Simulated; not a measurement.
# O2Sm2Te, LDA with spin-orbit coupling: a self-consistent calculation at fixed positions

Program: an electronic-structure code (development build), plane waves with its own PAW datasets. The cell matches entry 1522149 of the Crystallography Open Database, at 1.044 times its volume per atom.

## Input

Lengths are in Å, energies in eV and positions fractional. Keys for the starting density, mixing and convergence are left out.

```yaml
crystal:
  lattice:
    - [0.0, 4.056755, 0.0]
    - [4.056755, 0.0, 0.0]
    - [2.028378, 2.028378, -6.420008]
  atoms:
    - { symbol: O, position: [0.25, 0.75, 0.5] }
    - { symbol: O, position: [0.75, 0.25, 0.5] }
    - { symbol: Sm, position: [0.33996, 0.33996, 0.32008], spin: 5, spin_axis: [0.28846, 0.28846, -0.91301] }
    - { symbol: Sm, position: [0.66004, 0.66004, 0.67992], spin: 5, spin_axis: [0.28846, 0.28846, -0.91301] }
    - { symbol: Te, position: [0.0, 0.0, 0.0] }
kpoints:
  mp_grid: { grid: [5, 5, 3], shift: [0.0, 0.0, 0.0] }
magnetization:
  noncollinear: true
  spin_orbit: true
scf:
  occupations: { method: fermi_dirac }
hamiltonian:
  pseudopotentials: { kind: paw_fr }
  xc: lda
basis:
  ecutwfc: 420
```

## Result

- Free energy: -24062.2302 eV per cell, -4812.4460 eV per atom (its zero depends on the PAW datasets)
- Energy extrapolated to zero smearing: -24061.9833 eV per cell
- Valence electrons: 60
- k-points at the start of the run: 24
- Spin: spinor wavefunctions
- Total spin moment of the cell: about (0.0, 0.0, -10.1) μB

Electrons near each atom are the smooth valence density's integral over a sphere (radii in Å: O 0.95, Sm 1.40, Te 1.40). The spheres may overlap, only waves up to 11 Å⁻¹ are summed, and the values aren't ionic charges. The spin moments are the program's own, under a smooth weight round each atom that overlaps its neighbours', so an atom can show some of a neighbour's spin and they needn't add up to the total.

| Atom | Electrons | Spin moment (x, y, z), μB |
|---|---|---|
| O 1 | 5.65 | 0.00, 0.00, -0.04 |
| O 2 | 5.65 | 0.00, 0.00, -0.04 |
| Sm 3 | 13.74 | 0.00, 0.00, -4.91 |
| Sm 4 | 13.74 | 0.00, 0.00, -4.91 |
| Te 5 | 14.12 | 0.00, 0.00, 0.10 |

Long-wave Fourier components of the smooth valence density, as its integral over the cell times exp(-iG·r), in electrons:

| h k l | d, Å | Re | Im |
|---|---|---|---|
| 0 0 1 | 6.420 | -8.99 | 0.00 |
| 0 0 2 | 3.210 | 7.59 | 0.00 |
| 0 1 2 | 2.944 | 26.2 | 0.00 |
| 1 0 2 | 2.944 | 26.2 | 0.00 |
| 0 1 -1 | 2.944 | 26.2 | 0.00 |
| 1 0 -1 | 2.944 | 26.2 | 0.00 |
| 1 -1 0 | 2.869 | 16.8 | 0.00 |
| 1 1 1 | 2.869 | 16.8 | 0.00 |
| 1 1 2 | 2.619 | 9.97 | 0.00 |
| 1 -1 1 | 2.619 | 9.97 | 0.00 |
| 1 -1 -1 | 2.619 | 9.97 | 0.00 |
| 1 1 0 | 2.619 | 9.97 | 0.00 |
| 0 1 3 | 2.170 | 3.06 | 0.00 |
| 1 0 3 | 2.170 | 3.06 | 0.00 |

This state isn't known to be the ground state. An open f shell has many self-consistent states, and a run often ends in a higher one.
